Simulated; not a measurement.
# Sn2Na2Ir2, r2SCAN: a self-consistent calculation at fixed positions

Program: an electronic-structure code (development build), plane waves with its own PAW datasets. The cell is a known structure type with other elements put in, at an estimated volume. It was generated, and needn't be a real material.

## Input

Lengths are in Å, energies in eV and positions fractional. Keys for the starting density, mixing and convergence are left out.

```yaml
crystal:
  lattice:
    - [1.715876, 2.971981, 0.0]
    - [-1.715876, 2.971981, 0.0]
    - [0.0, 0.0, 11.222695]
  atoms:
    - { symbol: Sn, position: [0.0, 0.0, 4.0e-05] }
    - { symbol: Sn, position: [0.0, 0.0, 0.50004] }
    - { symbol: Na, position: [0.3333, 0.3334, 0.2466] }
    - { symbol: Na, position: [0.6666, 0.6667, 0.7466] }
    - { symbol: Ir, position: [0.6667, 0.6666, 0.098] }
    - { symbol: Ir, position: [0.3334, 0.3333, 0.598] }
kpoints:
  mp_grid: { grid: [6, 6, 2], shift: [0.0, 0.0, 0.0] }
magnetization:
  spin_polarized: false
scf:
  occupations: { method: fermi_dirac }
  lower_state_search: "off"
hamiltonian:
  pseudopotentials: { kind: paw }
  xc: r2scan
basis:
  ecutwfc: 500
```

## Result

- Free energy: -38944.5888 eV per cell, -6490.7648 eV per atom (its zero depends on the PAW datasets)
- Energy extrapolated to zero smearing: -38944.5484 eV per cell
- Valence electrons: 80
- k-points at the start of the run: 26
- Spin: not polarised

Electrons near each atom are the smooth valence density's integral over a sphere (radii in Å: Sn 1.40, Na 1.40, Ir 1.40). The spheres may overlap, only waves up to 11 Å⁻¹ are summed, and the values aren't ionic charges.

| Atom | Electrons |
|---|---|
| Sn 1 | 13.25 |
| Sn 2 | 13.25 |
| Na 3 | 8.61 |
| Na 4 | 8.61 |
| Ir 5 | 16.81 |
| Ir 6 | 16.81 |

Long-wave Fourier components of the smooth valence density, as its integral over the cell times exp(-iG·r), in electrons:

| h k l | d, Å | Re | Im |
|---|---|---|---|
| 0 0 2 | 5.611 | 17.1 | -28.2 |
| 0 1 0 | 2.972 | -0.42 | 0.00 |
| 1 0 0 | 2.972 | -0.42 | 0.00 |
| 1 1 0 | 2.972 | -0.41 | 0.00 |
| 0 1 1 | 2.873 | -1.67 | 13.5 |
| 0 1 -1 | 2.873 | 1.66 | 13.5 |
| 1 0 1 | 2.873 | -1.66 | 13.5 |
| 1 0 -1 | 2.873 | 1.67 | 13.5 |
| 1 1 1 | 2.873 | 1.66 | -13.5 |
| 1 1 -1 | 2.873 | -1.66 | -13.5 |
| 0 0 4 | 2.806 | 13.8 | -10.8 |
| 0 1 2 | 2.626 | 17.7 | 8.47 |
| 0 1 -2 | 2.626 | 17.7 | -8.47 |
| 1 0 2 | 2.626 | 17.7 | 8.47 |

This state isn't known to be the ground state.
